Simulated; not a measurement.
# Co4B2, LDA: a self-consistent calculation at fixed positions

Program: an electronic-structure code (development build), plane waves with its own PAW datasets. The cell is a known structure type with other elements put in, then strained and with its atoms displaced. It was generated, and needn't be a real material.

## Input

Lengths are in Å, energies in eV and positions fractional. Keys for the starting density, mixing and convergence are left out.

```yaml
crystal:
  lattice:
    - [2.821533, -0.004517, 0.009009]
    - [-0.006933, 4.422732, 0.006245]
    - [0.013592, 0.006138, 4.417157]
  atoms:
    - { symbol: Co, position: [0.00783, 0.344579, 0.263234] }
    - { symbol: Co, position: [0.491887, 0.161204, 0.750925] }
    - { symbol: Co, position: [0.992657, 0.646406, 0.741146] }
    - { symbol: Co, position: [0.494004, 0.845758, 0.250951] }
    - { symbol: B, position: [0.004324, 0.005789, 0.99503] }
    - { symbol: B, position: [0.485515, 0.489509, 0.496172] }
kpoints:
  mp_grid: { grid: [6, 4, 4], shift: [0.5, 0.0, 0.5] }
magnetization:
  spin_polarized: false
scf:
  occupations: { method: fermi_dirac, width: 0.0228 }
  lower_state_search: "off"
hamiltonian:
  pseudopotentials: { kind: paw }
  xc: lda
basis:
  ecutwfc: 420
```

## Result

- Free energy: -20550.5346 eV per cell, -3425.0891 eV per atom (its zero depends on the PAW datasets)
- Energy extrapolated to zero smearing: -20550.5240 eV per cell
- Valence electrons: 74
- k-points at the start of the run: 48
- Spin: not polarised

Electrons near each atom are the smooth valence density's integral over a sphere (radii in Å: Co 1.39, B 1.15). The spheres may overlap, only waves up to 11 Å⁻¹ are summed, and the values aren't ionic charges.

| Atom | Electrons |
|---|---|
| Co 1 | 17.55 |
| Co 2 | 17.53 |
| Co 3 | 17.41 |
| Co 4 | 17.37 |
| B 5 | 3.70 |
| B 6 | 4.02 |

Long-wave Fourier components of the smooth valence density, as the integral over the cell of the density times exp(-iG·r), in electrons:

| h k l | d, Å | Re | Im |
|---|---|---|---|
| 0 1 0 | 4.423 | -1.04 | -1.06 |
| 0 0 1 | 4.417 | -2.05 | 0.04 |
| 0 1 1 | 3.130 | 4.75 | -0.75 |
| 0 1 -1 | 3.121 | 3.37 | 1.23 |
| 1 0 0 | 2.821 | -0.02 | -1.30 |
| 1 0 1 | 2.385 | -0.63 | 0.15 |
| 1 -1 0 | 2.382 | -21.9 | -0.40 |
| 1 1 0 | 2.375 | -23.8 | -0.54 |
| 1 0 -1 | 2.371 | 1.14 | 0.01 |
| 0 2 0 | 2.211 | -13.4 | 0.04 |
| 0 0 2 | 2.208 | -39.7 | 0.89 |
| 1 -1 1 | 2.100 | 34.0 | 0.24 |
| 1 1 1 | 2.098 | -31.2 | -0.63 |
| 1 -1 -1 | 2.093 | -32.5 | -0.97 |

This state isn't known to be the ground state. Spin polarisation was switched off, and a magnetic state may lie much lower.
